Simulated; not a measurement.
# LuAu3, LDA: a self-consistent calculation at fixed positions

Program: an electronic-structure code (development build), plane waves with its own PAW datasets. The cell is a known structure type with other elements put in, then strained and with its atoms displaced. It was generated, and needn't be a real material.

## Input

Lengths are in Å, energies in eV and positions fractional. Keys for the starting density, mixing and convergence are left out.

```yaml
crystal:
  lattice:
    - [4.113364, -0.006596, -0.001939]
    - [-0.006596, 4.124942, -0.005576]
    - [-0.001939, -0.005576, 4.12977]
  atoms:
    - { symbol: Lu, position: [0.981653, 0.979061, 0.98506] }
    - { symbol: Au, position: [0.043526, 0.503338, 0.549627] }
    - { symbol: Au, position: [0.501437, 0.980495, 0.529845] }
    - { symbol: Au, position: [0.44198, 0.452747, 0.96443] }
kpoints:
  mp_grid: { grid: [5, 5, 4], shift: [0.5, 0.5, 0.0] }
magnetization:
  spin_polarized: false
scf:
  occupations: { method: fermi_dirac, width: 0.0716 }
  lower_state_search: "off"
hamiltonian:
  pseudopotentials: { kind: paw }
  xc: lda
basis:
  ecutwfc: 420
```

## Result

- Free energy: -53088.8175 eV per cell, -13272.2044 eV per atom (its zero depends on the PAW datasets)
- Energy extrapolated to zero smearing: -53088.8036 eV per cell
- Valence electrons: 82
- k-points at the start of the run: 51
- Spin: not polarised

Electrons near each atom are the smooth valence density's integral over a sphere (radii in Å: Lu 1.40, Au 1.40). The spheres may overlap, only waves up to 11 Å⁻¹ are summed, and the values aren't ionic charges.

| Atom | Electrons |
|---|---|
| Lu 1 | 23.14 |
| Au 2 | 18.20 |
| Au 3 | 18.07 |
| Au 4 | 18.21 |

Long-wave Fourier components of the smooth valence density, as its integral over the cell times exp(-iG·r), in electrons:

| h k l | d, Å | Re | Im |
|---|---|---|---|
| 0 0 1 | 4.130 | 5.97 | 12.3 |
| 0 1 0 | 4.125 | 5.80 | 0.45 |
| 1 0 0 | 4.113 | 5.73 | -6.65 |
| 0 1 -1 | 2.922 | 5.60 | -0.48 |
| 1 -1 0 | 2.917 | 5.91 | 4.81 |
| 1 0 -1 | 2.916 | 5.46 | 0.22 |
| 0 1 1 | 2.914 | 5.97 | -4.86 |
| 1 0 1 | 2.913 | 8.74 | 1.24 |
| 1 1 0 | 2.908 | 3.13 | 13.1 |
| 1 -1 1 | 2.384 | 39.7 | -3.99 |
| 1 -1 -1 | 2.381 | 41.7 | -1.92 |
| 1 1 -1 | 2.381 | 40.5 | 8.99 |
| 1 1 1 | 2.375 | 36.0 | 6.05 |
| 0 0 2 | 2.065 | 32.2 | -1.46 |

This state isn't known to be the ground state.
